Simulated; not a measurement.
# BaF8B2Tl3Sr, a composed functional: a self-consistent calculation at fixed positions

Program: an electronic-structure code (development build), plane waves with its own PAW datasets. The cell is a stack of two films. It was generated, and needn't be a real material.

## Input

Lengths are in Å, energies in eV and positions fractional. Keys for the starting density, mixing and convergence are left out.

```yaml
crystal:
  lattice:
    - [4.968886, -0.114074, -0.102209]
    - [0.111129, -4.849201, 0.042881]
    - [-0.238671, -0.102786, 11.179651]
  atoms:
    - { symbol: Ba, position: [0.371334, 0.043134, 0.190486] }
    - { symbol: F, position: [0.843213, 0.194235, 0.305771] }
    - { symbol: F, position: [0.86454, 0.866469, 0.107984] }
    - { symbol: F, position: [0.850517, 0.461092, 0.488061] }
    - { symbol: F, position: [0.336822, 0.146041, 0.441511] }
    - { symbol: F, position: [0.615243, 0.623993, 0.328129] }
    - { symbol: F, position: [0.606292, 0.474091, 0.099191] }
    - { symbol: F, position: [0.074602, 0.500553, 0.091503] }
    - { symbol: F, position: [0.12659, 0.645198, 0.32617] }
    - { symbol: B, position: [0.856545, 0.494755, 0.359324] }
    - { symbol: B, position: [0.85025, 0.626078, 0.041015] }
    - { symbol: Tl, position: [0.66374, 0.456337, 0.900332] }
    - { symbol: Tl, position: [0.647596, 0.912472, 0.67838] }
    - { symbol: Tl, position: [0.127743, 0.404917, 0.683002] }
    - { symbol: Sr, position: [0.17043, 0.942805, 0.889816] }
kpoints:
  mp_grid: { grid: [4, 4, 2], shift: [0.5, 0.5, 0.0] }
magnetization:
  spin_polarized: false
scf:
  occupations: { method: fermi_dirac }
  lower_state_search: "off"
hamiltonian:
  pseudopotentials: { kind: paw }
  xc: { exchange: { rpw86: 0.76, slater: 0.24 }, correlation: pbe }
basis:
  ecutwfc: 420
```

## Result

- Free energy: -50491.4215 eV per cell, -3366.0948 eV per atom (its zero depends on the PAW datasets)
- Energy extrapolated to zero smearing: -50491.3705 eV per cell
- Valence electrons: 121
- k-points at the start of the run: 16
- Spin: not polarised

Electrons near each atom are the smooth valence density's integral over a sphere (radii in Å: Ba 1.40, F 0.96, B 1.15, Tl 1.40, Sr 1.40). The spheres may overlap, only waves up to 11 Å⁻¹ are summed, and the values aren't ionic charges.

| Atom | Electrons |
|---|---|
| Ba 1 | 7.29 |
| F 2 | 6.71 |
| F 3 | 6.84 |
| F 4 | 6.77 |
| F 5 | 6.58 |
| F 6 | 6.84 |
| F 7 | 6.77 |
| F 8 | 6.88 |
| F 9 | 6.69 |
| B 10 | 4.71 |
| B 11 | 5.18 |
| Tl 12 | 11.62 |
| Tl 13 | 11.17 |
| Tl 14 | 11.19 |
| Sr 15 | 8.07 |

Long-wave Fourier components of the smooth valence density, as its integral over the cell times exp(-iG·r), in electrons:

| h k l | d, Å | Re | Im |
|---|---|---|---|
| 0 0 1 | 11.171 | 5.35 | -9.60 |
| 0 0 2 | 5.585 | -7.22 | 0.11 |
| 1 0 0 | 4.962 | 5.66 | 12.3 |
| 0 1 0 | 4.845 | -17.0 | -0.49 |
| 1 0 -1 | 4.608 | -3.08 | 5.97 |
| 0 1 1 | 4.477 | -0.25 | 11.2 |
| 1 0 1 | 4.465 | 2.07 | 1.46 |
| 0 1 -1 | 4.413 | -5.19 | 3.27 |
| 1 0 -2 | 3.790 | 0.48 | 6.28 |
| 0 0 3 | 3.724 | 12.0 | -10.5 |
| 0 1 2 | 3.696 | -5.93 | -6.42 |
| 1 0 2 | 3.634 | 2.73 | -0.34 |
| 0 1 -2 | 3.625 | -11.7 | 0.08 |
| 1 1 0 | 3.550 | -13.4 | -9.78 |

This state isn't known to be the ground state.
